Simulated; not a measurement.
# SnS2, a composed functional: a self-consistent calculation at fixed positions

Program: an electronic-structure code (development build), plane waves with its own PAW datasets. The cell is a known structure type with other elements put in, at an estimated volume. It was generated, and needn't be a real material.

## Input

Lengths are in Å, energies in eV and positions fractional. Keys for the starting density, mixing and convergence are left out.

```yaml
crystal:
  lattice:
    - [0.0, 3.54071, 3.54071]
    - [3.54071, 0.0, 3.54071]
    - [3.54071, 3.54071, 0.0]
  atoms:
    - { symbol: Sn, position: [0.0, 0.0, 0.0] }
    - { symbol: S, position: [0.25, 0.25, 0.25] }
    - { symbol: S, position: [0.75, 0.75, 0.75] }
kpoints:
  mp_grid: { grid: [5, 5, 5], shift: [0.0, 0.0, 0.0] }
magnetization:
  spin_polarized: false
scf:
  occupations: { method: fermi_dirac }
  lower_state_search: "off"
hamiltonian:
  pseudopotentials: { kind: paw }
  xc:
    exchange: { pbe: { weight: 1.0, kappa: 0.948, mu: 0.1103 } }
    correlation: pbe
basis:
  ecutwfc: 420
```

## Result

- Free energy: -7686.8521 eV per cell, -2562.2840 eV per atom (its zero depends on the PAW datasets)
- Energy extrapolated to zero smearing: -7686.7722 eV per cell
- Valence electrons: 26
- k-points at the start of the run: 10
- Spin: not polarised

Electrons near each atom are the smooth valence density's integral over a sphere (radii in Å: Sn 1.40, S 1.32). The spheres may overlap, only waves up to 11 Å⁻¹ are summed, and the values aren't ionic charges.

| Atom | Electrons |
|---|---|
| Sn 1 | 11.82 |
| S 2 | 4.93 |
| S 3 | 4.93 |

Long-wave Fourier components of the smooth valence density, as its integral over the cell times exp(-iG·r), in electrons:

| h k l | d, Å | Re | Im |
|---|---|---|---|
| 0 1 0 | 4.088 | 9.94 | 0.00 |
| 1 0 0 | 4.088 | 9.94 | 0.00 |
| 0 0 1 | 4.088 | 9.94 | 0.00 |
| 1 1 1 | 4.088 | 9.94 | 0.00 |
| 1 1 0 | 3.541 | 2.58 | 0.00 |
| 0 1 1 | 3.541 | 2.58 | 0.00 |
| 1 0 1 | 3.541 | 2.58 | 0.00 |
| 1 -1 0 | 2.504 | 10.2 | 0.00 |
| 0 1 -1 | 2.504 | 10.2 | 0.00 |
| 1 0 -1 | 2.504 | 10.2 | 0.00 |
| 1 2 1 | 2.504 | 10.2 | 0.00 |
| 2 1 1 | 2.504 | 10.2 | 0.00 |
| 1 1 2 | 2.504 | 10.2 | 0.00 |
| 0 2 1 | 2.135 | 5.67 | 0.00 |

This state isn't known to be the ground state.
